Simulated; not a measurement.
# V2O4, r2SCAN +U with spin-orbit coupling: a self-consistent calculation at fixed positions

Program: an electronic-structure code (development build), plane waves with its own PAW datasets. The cell is a known structure type with other elements put in, at an estimated volume. It was generated, and needn't be a real material.

## Input

Lengths are in Å, energies in eV and positions fractional. Keys for the starting density, mixing and convergence are left out.

```yaml
crystal:
  lattice:
    - [4.60754854, 0.0, 0.0]
    - [0.0, 4.60754854, 0.0]
    - [0.0, 0.0, 3.02877976]
  atoms:
    - { symbol: V, position: [0.0, 0.0, 0.0] }
    - { symbol: V, position: [0.5, 0.5, 0.5] }
    - { symbol: O, position: [0.304, 0.304, 0.0] }
    - { symbol: O, position: [0.696, 0.696, 0.0] }
    - { symbol: O, position: [0.804, 0.196, 0.5] }
    - { symbol: O, position: [0.196, 0.804, 0.5] }
kpoints:
  mp_grid: { grid: [4, 4, 6], shift: [0.5, 0.5, 0.5] }
magnetization:
  noncollinear: true
  spin_orbit: true
scf:
  occupations: { method: fermi_dirac, width: 0.0597 }
hamiltonian:
  pseudopotentials: { kind: paw_fr }
  xc: r2scan
  hubbard:
    projectors: all-electron-ortho-atomic
    sites: [{ species: V, l: d, u: 3.44, j: 0.61 }]
basis:
  ecutwfc: 500
```

## Result

- Free energy: -8104.9047 eV per cell, -1350.8175 eV per atom (its zero depends on the PAW datasets)
- Energy extrapolated to zero smearing: -8104.8866 eV per cell
- Valence electrons: 50
- k-points at the start of the run: 48 (the crystal's symmetry wasn't imposed)
- Spin: spinor wavefunctions, with every site's spin moment under 0.01 μB

Electrons near each atom are the smooth valence density's integral over a sphere (radii in Å: V 1.40, O 0.95). The spheres may overlap, only waves up to 11 Å⁻¹ are summed, and the values aren't ionic charges.

| Atom | Electrons |
|---|---|
| V 1 | 12.76 |
| V 2 | 12.75 |
| O 3 | 5.73 |
| O 4 | 5.73 |
| O 5 | 5.73 |
| O 6 | 5.73 |

Eigenvalues of the Hubbard occupation matrices (spin and orbital together):

- V 1 3d: 0.14 0.14 0.20 0.20 0.29 0.29 0.30 0.30 0.62 0.62
- V 2 3d: 0.13 0.13 0.18 0.18 0.30 0.30 0.33 0.33 0.58 0.58

Long-wave Fourier components of the smooth valence density, as its integral over the cell times exp(-iG·r), in electrons:

| h k l | d, Å | Re | Im |
|---|---|---|---|
| 0 1 0 | 4.607 | 0.02 | 0.00 |
| 1 0 0 | 4.607 | 0.02 | 0.00 |
| 1 1 0 | 3.258 | 19.1 | 0.00 |
| 1 -1 0 | 3.258 | 19.1 | 0.00 |
| 0 0 1 | 3.029 | -0.05 | 0.00 |
| 0 1 1 | 2.531 | 8.95 | 0.00 |
| 0 1 -1 | 2.531 | 8.95 | 0.00 |
| 1 0 1 | 2.531 | 8.95 | 0.00 |
| 1 0 -1 | 2.531 | 8.95 | 0.00 |
| 0 2 0 | 2.304 | 1.91 | 0.00 |
| 2 0 0 | 2.304 | 1.91 | 0.00 |
| 1 1 1 | 2.218 | -12.3 | 0.00 |
| 1 1 -1 | 2.218 | -12.3 | 0.00 |
| 1 -1 1 | 2.218 | 12.3 | 0.00 |

A later search on this cell and these settings reached a state 375 meV per atom lower, so the state above isn't the ground state.
